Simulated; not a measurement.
# Rb2Gd2S4, r2SCAN +U: a self-consistent calculation at fixed positions

Program: an electronic-structure code (development build), plane waves with its own PAW datasets. The cell matches entry 4004090 of the Crystallography Open Database, at 1.011 times its volume per atom.

## Input

Lengths are in Å, energies in eV and positions fractional. Keys for the starting density, mixing and convergence are left out.

```yaml
crystal:
  lattice:
    - [0.0, 2.37398675, 15.3035328]
    - [4.11184083, 0.0, 0.0]
    - [0.0, -2.37397671, 7.6517664]
  atoms:
    - { symbol: Rb, position: [0.0, 0.0, 0.0] }
    - { symbol: Rb, position: [0.5, 0.5, 0.0] }
    - { symbol: Gd, position: [0.0, 0.5, 0.5], spin: 7.0 }
    - { symbol: Gd, position: [0.5, 0.0, 0.5], spin: -7.0 }
    - { symbol: S, position: [0.2324, 0.0, 0.2324] }
    - { symbol: S, position: [0.7324, 0.5, 0.2324] }
    - { symbol: S, position: [0.2676, 0.5, 0.7676] }
    - { symbol: S, position: [0.7676, 0.0, 0.7676] }
kpoints:
  mp_grid: { grid: [3, 5, 5], shift: [0.5, 0.5, 0.5] }
magnetization:
  spin_polarized: true
scf:
  occupations: { method: fermi_dirac }
hamiltonian:
  pseudopotentials: { kind: paw }
  xc: r2scan
  hubbard:
    projectors: all-electron-ortho-atomic
    sites: [{ species: Gd, l: f, u_eff: 7.34 }]
basis:
  ecutwfc: 500
```

## Result

- Free energy: -28888.2922 eV per cell, -3611.0365 eV per atom (its zero depends on the PAW datasets)
- Energy extrapolated to zero smearing: -28888.2922 eV per cell
- Valence electrons: 78
- k-points at the start of the run: 24
- Spin: collinear
- Total spin moment of the cell: about 0.0 μB

Electrons near each atom are the smooth valence density's integral over a sphere (radii in Å: Rb 1.40, Gd 1.40, S 1.32). The spheres may overlap, only waves up to 11 Å⁻¹ are summed, and the values aren't ionic charges. The spin moments are the program's own, from other spheres that don't overlap.

| Atom | Electrons | Spin moment, μB |
|---|---|---|
| Rb 1 | 7.49 | 0.00 |
| Rb 2 | 7.49 | 0.00 |
| Gd 3 | 15.57 | 7.03 |
| Gd 4 | 15.57 | -7.03 |
| S 5 | 5.40 | -0.02 |
| S 6 | 5.40 | 0.02 |
| S 7 | 5.40 | 0.02 |
| S 8 | 5.40 | -0.02 |

Long-wave Fourier components of the smooth valence density, as its integral over the cell times exp(-iG·r), in electrons:

| h k l | d, Å | Re | Im |
|---|---|---|---|
| 2 0 1 | 7.652 | -23.8 | 0.00 |
| 4 0 2 | 3.826 | 23.4 | 0.00 |
| 0 0 1 | 3.519 | -11.7 | 0.00 |
| 1 1 0 | 3.519 | -11.7 | 0.00 |
| 1 -1 0 | 3.519 | -11.7 | 0.00 |
| 2 0 0 | 3.401 | 19.6 | 0.00 |
| 1 1 1 | 3.401 | 19.6 | 0.00 |
| 1 -1 1 | 3.401 | 19.6 | 0.00 |
| 2 0 2 | 3.026 | 39.3 | 0.00 |
| 3 1 1 | 3.026 | 39.3 | 0.00 |
| 3 -1 1 | 3.026 | 39.3 | 0.00 |
| 4 0 1 | 2.814 | -6.91 | 0.00 |
| 3 1 2 | 2.814 | -6.91 | 0.00 |
| 3 -1 2 | 2.814 | -6.91 | 0.00 |

This state isn't known to be the ground state.
